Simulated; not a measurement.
# Yb4Sn2, r2SCAN: a self-consistent calculation at fixed positions

Program: an electronic-structure code (development build), plane waves with its own PAW datasets. The cell matches entry 1527908 of the Crystallography Open Database, at 0.998 times its volume per atom.

## Input

Lengths are in Å, energies in eV and positions fractional. Keys for the starting density, mixing and convergence are left out.

```yaml
crystal:
  lattice:
    - [2.683922, 4.648687, 0.0]
    - [-2.683922, 4.648687, 0.0]
    - [0.0, 0.0, 7.05885]
  atoms:
    - { symbol: Yb, position: [0.0, 0.0, 0.0] }
    - { symbol: Yb, position: [0.0, 0.0, 0.5] }
    - { symbol: Yb, position: [0.3333, 0.3334, 0.75] }
    - { symbol: Yb, position: [0.6666, 0.6667, 0.25] }
    - { symbol: Sn, position: [0.3333, 0.3334, 0.25] }
    - { symbol: Sn, position: [0.6666, 0.6667, 0.75] }
kpoints:
  mp_grid: { grid: [4, 4, 3], shift: [0.0, 0.0, 0.0] }
magnetization:
  spin_polarized: false
scf:
  occupations: { method: fermi_dirac }
  lower_state_search: standard
hamiltonian:
  pseudopotentials: { kind: paw }
  xc: r2scan
basis:
  ecutwfc: 500
```

## Result

- Free energy: -67305.0714 eV per cell, -11217.5119 eV per atom (its zero depends on the PAW datasets)
- Energy extrapolated to zero smearing: -67304.9158 eV per cell
- Valence electrons: 124
- k-points at the start of the run: 14
- Spin: not polarised

Electrons near each atom are the smooth valence density's integral over a sphere (radii in Å: Yb 1.40, Sn 1.40). The spheres may overlap, only waves up to 11 Å⁻¹ are summed, and the values aren't ionic charges.

| Atom | Electrons |
|---|---|
| Yb 1 | 21.99 |
| Yb 2 | 21.99 |
| Yb 3 | 22.04 |
| Yb 4 | 22.04 |
| Sn 5 | 12.34 |
| Sn 6 | 12.34 |

Long-wave Fourier components of the smooth valence density, as its integral over the cell times exp(-iG·r), in electrons:

| h k l | d, Å | Re | Im |
|---|---|---|---|
| 0 1 0 | 4.649 | 8.95 | 0.01 |
| 1 0 0 | 4.649 | 8.95 | -0.01 |
| 1 1 0 | 4.649 | 8.97 | 0.00 |
| 0 1 1 | 3.882 | 15.1 | 0.00 |
| 0 1 -1 | 3.882 | -15.1 | 0.00 |
| 1 0 1 | 3.882 | 15.1 | 0.00 |
| 1 0 -1 | 3.882 | -15.1 | 0.00 |
| 1 1 1 | 3.882 | -15.1 | 0.00 |
| 1 1 -1 | 3.882 | 15.1 | 0.00 |
| 0 0 2 | 3.529 | -18.8 | 0.00 |
| 0 1 2 | 2.811 | 55.0 | -0.01 |
| 0 1 -2 | 2.811 | 55.0 | -0.01 |
| 1 0 2 | 2.811 | 55.0 | 0.01 |
| 1 0 -2 | 2.811 | 55.0 | 0.01 |

This state isn't known to be the ground state.
